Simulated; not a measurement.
# EuGe, PBE +U with spin-orbit coupling: a self-consistent calculation at fixed positions

Program: an electronic-structure code (development build), plane waves with its own PAW datasets. The cell is a known structure type with other elements put in, at an estimated volume. It was generated, and needn't be a real material.

## Input

Lengths are in Å, energies in eV and positions fractional. Keys for the starting density, mixing and convergence are left out.

```yaml
crystal:
  lattice:
    - [0.0, 3.034995, 3.034995]
    - [3.034995, 0.0, 3.034995]
    - [3.034995, 3.034995, 0.0]
  atoms:
    - { symbol: Eu, position: [0.0, 0.0, 0.0] }
    - { symbol: Ge, position: [0.5, 0.5, 0.5] }
kpoints:
  mp_grid: { grid: [5, 5, 5], shift: [0.0, 0.0, 0.0] }
magnetization:
  noncollinear: true
  spin_orbit: true
scf:
  occupations: { method: fermi_dirac }
hamiltonian:
  pseudopotentials: { kind: paw_fr }
  xc: pbe
  hubbard:
    projectors: all-electron-ortho-atomic
    sites: [{ species: Eu, l: f, u: 7.43, j: 0.62 }]
basis:
  ecutwfc: 420
```

## Result

- Free energy: -13068.1117 eV per cell, -6534.0558 eV per atom (its zero depends on the PAW datasets)
- Energy extrapolated to zero smearing: -13068.0855 eV per cell
- Valence electrons: 31
- k-points at the start of the run: 10
- Spin: spinor wavefunctions, with every site's spin moment under 0.01 μB

Electrons near each atom are the smooth valence density's integral over a sphere (radii in Å: Eu 1.40, Ge 1.40). The spheres may overlap, only waves up to 11 Å⁻¹ are summed, and the values aren't ionic charges.

| Atom | Electrons |
|---|---|
| Eu 1 | 14.55 |
| Ge 2 | 12.89 |

Eigenvalues of the Hubbard occupation matrices (spin and orbital together):

- Eu 1 4f: 0.00 0.00 0.00 0.00 0.00 0.00 0.01 0.01 1.00 1.00 1.00 1.00 1.00 1.00

Long-wave Fourier components of the smooth valence density, as its integral over the cell times exp(-iG·r), in electrons:

| h k l | d, Å | Re | Im |
|---|---|---|---|
| 0 0 1 | 3.505 | 0.19 | 0.00 |
| 0 1 0 | 3.505 | 0.19 | 0.00 |
| 1 0 0 | 3.505 | 0.19 | 0.00 |
| 1 1 1 | 3.505 | 0.19 | 0.00 |
| 0 1 1 | 3.035 | 19.2 | 0.00 |
| 1 0 1 | 3.035 | 19.2 | 0.00 |
| 1 1 0 | 3.035 | 19.2 | 0.00 |
| 0 1 -1 | 2.146 | 14.1 | 0.00 |
| 1 0 -1 | 2.146 | 14.1 | 0.00 |
| 1 1 2 | 2.146 | 14.1 | 0.00 |
| 1 2 1 | 2.146 | 14.1 | 0.00 |
| 1 -1 0 | 2.146 | 14.1 | 0.00 |
| 2 1 1 | 2.146 | 14.1 | 0.00 |
| 0 1 2 | 1.830 | -1.75 | 0.00 |

A later search on this cell and these settings reached a state 1380 meV per atom lower, so the state above isn't the ground state.
